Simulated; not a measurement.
# Ba2CuWO6, PBE: a self-consistent calculation at fixed positions

Program: an electronic-structure code (development build), plane waves with its own PAW datasets. The cell is a slab in vacuum. It was generated, and needn't be a real material.

## Input

Lengths are in Å, energies in eV and positions fractional. Keys for the starting density, mixing and convergence are left out.

```yaml
crystal:
  lattice:
    - [5.848757, 0.0, 0.0]
    - [0.000575, -7.869154, 0.0]
    - [0.0, 0.0, 12.091646]
  atoms:
    - { symbol: Ba, position: [0.846112, 0.863795, 0.196092] }
    - { symbol: Ba, position: [0.83776, 0.369817, 0.203131] }
    - { symbol: Cu, position: [0.352461, 0.630063, 0.186102] }
    - { symbol: W, position: [0.378943, 0.131628, 0.18807] }
    - { symbol: O, position: [0.12681, 0.097564, 0.073151] }
    - { symbol: O, position: [0.338876, 0.34997, 0.192195] }
    - { symbol: O, position: [0.111637, 0.593106, 0.056368] }
    - { symbol: O, position: [0.334706, 0.890088, 0.160813] }
    - { symbol: O, position: [0.606636, 0.09909, 0.09142] }
    - { symbol: O, position: [0.636336, 0.631198, 0.071027] }
kpoints:
  mp_grid: { grid: [3, 3, 1], shift: [0.5, 0.0, 0.0] }
magnetization:
  spin_polarized: false
scf:
  occupations: { method: fermi_dirac }
  lower_state_search: "off"
hamiltonian:
  pseudopotentials: { kind: paw }
  xc: pbe
basis:
  ecutwfc: 420
```

## Result

- Free energy: -32307.1761 eV per cell, -3230.7176 eV per atom (its zero depends on the PAW datasets)
- Energy extrapolated to zero smearing: -32307.0415 eV per cell
- Valence electrons: 89
- k-points at the start of the run: 5
- Spin: not polarised

Electrons near each atom are the smooth valence density's integral over a sphere (radii in Å: Ba 1.40, Cu 1.40, W 1.40, O 0.95). The spheres may overlap, only waves up to 11 Å⁻¹ are summed, and the values aren't ionic charges.

| Atom | Electrons |
|---|---|
| Ba 1 | 7.36 |
| Ba 2 | 7.34 |
| Cu 3 | 18.33 |
| W 4 | 13.52 |
| O 5 | 5.46 |
| O 6 | 5.78 |
| O 7 | 5.29 |
| O 8 | 5.60 |
| O 9 | 5.67 |
| O 10 | 5.35 |

Long-wave Fourier components of the smooth valence density, as its integral over the cell times exp(-iG·r), in electrons:

| h k l | d, Å | Re | Im |
|---|---|---|---|
| 0 0 1 | 12.092 | 45.0 | -67.5 |
| 0 1 0 | 7.869 | -2.49 | 4.20 |
| 0 1 1 | 6.596 | 1.98 | 5.61 |
| 0 1 -1 | 6.596 | -2.92 | 1.40 |
| 0 0 2 | 6.046 | -24.9 | -56.0 |
| 1 0 0 | 5.849 | -16.8 | -19.6 |
| 1 0 1 | 5.265 | -23.4 | 6.73 |
| 1 0 -1 | 5.265 | 10.2 | -25.0 |
| 0 1 2 | 4.794 | 6.43 | 0.22 |
| 0 1 -2 | 4.794 | -1.32 | 0.47 |
| 1 1 0 | 4.694 | 2.62 | 1.84 |
| 1 -1 0 | 4.694 | -2.39 | 4.01 |
| 1 1 1 | 4.376 | 2.30 | -4.15 |
| 1 1 -1 | 4.376 | -2.35 | 3.41 |

This state isn't known to be the ground state.
